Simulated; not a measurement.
# La3Mg3Au3, HSE06: a self-consistent calculation at fixed positions

Program: an electronic-structure code (development build), plane waves with its own PAW datasets. The cell is a crystal's, with a point defect. It was generated, and needn't be a real material.

## Input

Lengths are in Å, energies in eV and positions fractional. Keys for the starting density, mixing and convergence are left out.

```yaml
crystal:
  lattice:
    - [7.888288, -0.133339, -0.127555]
    - [-4.059619, 7.068523, 0.154005]
    - [-0.069599, 0.056848, 4.247741]
  atoms:
    - { symbol: La, position: [0.603995, 0.009979, 0.983017] }
    - { symbol: La, position: [0.400263, 0.415748, 0.031242] }
    - { symbol: La, position: [0.019208, 0.598466, 0.004762] }
    - { symbol: Mg, position: [0.233697, 0.97957, 0.499213] }
    - { symbol: Au, position: [0.755081, 0.762177, 0.503311] }
    - { symbol: Mg, position: [0.990802, 0.248689, 0.501991] }
    - { symbol: Au, position: [0.324395, 0.672093, 0.540948] }
    - { symbol: Au, position: [0.666788, 0.33093, 0.481391] }
    - { symbol: Mg, position: [0.989122, 0.997952, 0.970401] }
kpoints:
  mp_grid: { grid: [2, 2, 3], shift: [0, 0, 0] }
magnetization:
  spin_polarized: false
scf:
  occupations: { method: cold, width: 0.1598 }
hamiltonian:
  pseudopotentials: { kind: paw }
  xc: hse06
basis:
  ecutwfc: 420
```

## Result

The hybrid ran on the mesh above. Its free energy and density were then corrected to a 3×3×4 mesh, by adding the change that a PBE run showed between the two meshes.

- Free energy: -63997.2717 eV per cell, -7110.8080 eV per atom (its zero depends on the PAW datasets)
- Valence electrons: 120
- k-points at the start of the run: 8
- Spin: not polarised

Electrons near each atom are the smooth valence density's integral over a sphere (radii in Å: La 1.40, Mg 1.40, Au 1.40). The spheres may overlap, only waves up to 11 Å⁻¹ are summed, and the values aren't ionic charges.

| Atom | Electrons |
|---|---|
| La 1 | 8.12 |
| La 2 | 8.09 |
| La 3 | 8.13 |
| Mg 4 | 8.92 |
| Au 5 | 17.78 |
| Mg 6 | 8.96 |
| Au 7 | 17.94 |
| Au 8 | 17.87 |
| Mg 9 | 9.08 |

Long-wave Fourier components of the smooth valence density, as its integral over the cell times exp(-iG·r), in electrons:

| h k l | d, Å | Re | Im |
|---|---|---|---|
| 0 1 0 | 6.997 | -2.84 | 9.64 |
| 1 -1 0 | 6.966 | 0.62 | 2.14 |
| 1 0 0 | 6.773 | -1.90 | 7.94 |
| 0 0 1 | 4.245 | -33.6 | 3.21 |
| 1 -2 0 | 4.073 | 21.4 | -10.1 |
| 1 1 0 | 3.958 | 18.3 | 0.03 |
| 2 -1 0 | 3.941 | 19.4 | 13.1 |
| 1 -1 -1 | 3.693 | 10.0 | 2.45 |
| 0 1 1 | 3.671 | 3.06 | -4.38 |
| 1 0 -1 | 3.622 | 5.12 | -7.32 |
| 0 1 -1 | 3.589 | 13.1 | -8.50 |
| 1 0 1 | 3.573 | 11.3 | -5.27 |
| 1 -1 1 | 3.561 | 0.61 | 0.79 |
| 0 2 0 | 3.499 | -11.2 | 3.28 |

This state isn't known to be the ground state.
